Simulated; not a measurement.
# SnMnBr6, PBE: a self-consistent calculation at fixed positions

Program: an electronic-structure code (development build), plane waves with its own PAW datasets. The cell is a known structure type with other elements put in, at an estimated volume. It was generated, and needn't be a real material.

## Input

Lengths are in Å, energies in eV and positions fractional. Keys for the starting density, mixing and convergence are left out.

```yaml
crystal:
  lattice:
    - [3.552818, 6.153651, 0.0]
    - [-3.552818, 6.153651, 0.0]
    - [0.0, -4.102434, 6.188864]
  atoms:
    - { symbol: Sn, position: [0.0, 0.0, 0.0] }
    - { symbol: Mn, position: [0.5, 0.5, 0.5] }
    - { symbol: Br, position: [0.421, 0.809, 0.249] }
    - { symbol: Br, position: [0.019, 0.421, 0.249] }
    - { symbol: Br, position: [0.809, 0.019, 0.249] }
    - { symbol: Br, position: [0.579, 0.191, 0.751] }
    - { symbol: Br, position: [0.981, 0.579, 0.751] }
    - { symbol: Br, position: [0.191, 0.981, 0.751] }
kpoints:
  mp_grid: { grid: [3, 3, 3], shift: [0.0, 0.0, 0.5] }
magnetization:
  spin_polarized: false
scf:
  occupations: { method: fermi_dirac, width: 0.1354 }
  lower_state_search: "off"
hamiltonian:
  pseudopotentials: { kind: paw }
  xc: pbe
basis:
  ecutwfc: 420
```

## Result

- Free energy: -26621.5759 eV per cell, -3327.6970 eV per atom (its zero depends on the PAW datasets)
- Energy extrapolated to zero smearing: -26621.1917 eV per cell
- Valence electrons: 71
- k-points at the start of the run: 6
- Spin: not polarised

Electrons near each atom are the smooth valence density's integral over a sphere (radii in Å: Sn 1.40, Mn 1.40, Br 1.40). The spheres may overlap, only waves up to 11 Å⁻¹ are summed, and the values aren't ionic charges.

| Atom | Electrons |
|---|---|
| Sn 1 | 12.04 |
| Mn 2 | 13.48 |
| Br 3 | 5.97 |
| Br 4 | 5.97 |
| Br 5 | 5.97 |
| Br 6 | 5.97 |
| Br 7 | 5.97 |
| Br 8 | 5.97 |

Long-wave Fourier components of the smooth valence density, as its integral over the cell times exp(-iG·r), in electrons:

| h k l | d, Å | Re | Im |
|---|---|---|---|
| 0 0 1 | 6.189 | -1.23 | 0.00 |
| 1 0 0 | 5.841 | 3.70 | 0.00 |
| 1 1 -1 | 5.841 | 3.70 | 0.00 |
| 0 1 0 | 5.841 | 3.70 | 0.00 |
| 1 0 -1 | 5.129 | 20.3 | 0.00 |
| 0 1 -1 | 5.129 | 20.3 | 0.00 |
| 1 1 0 | 5.129 | 20.3 | 0.00 |
| 1 0 1 | 3.706 | 23.2 | 0.00 |
| 1 1 -2 | 3.706 | 23.2 | 0.00 |
| 0 1 1 | 3.706 | 23.2 | 0.00 |
| 1 -1 0 | 3.553 | 10.4 | 0.00 |
| 2 1 -1 | 3.553 | 10.4 | 0.00 |
| 1 2 -1 | 3.553 | 10.4 | 0.00 |
| 1 0 -2 | 3.179 | -5.39 | 0.00 |

This state isn't known to be the ground state.
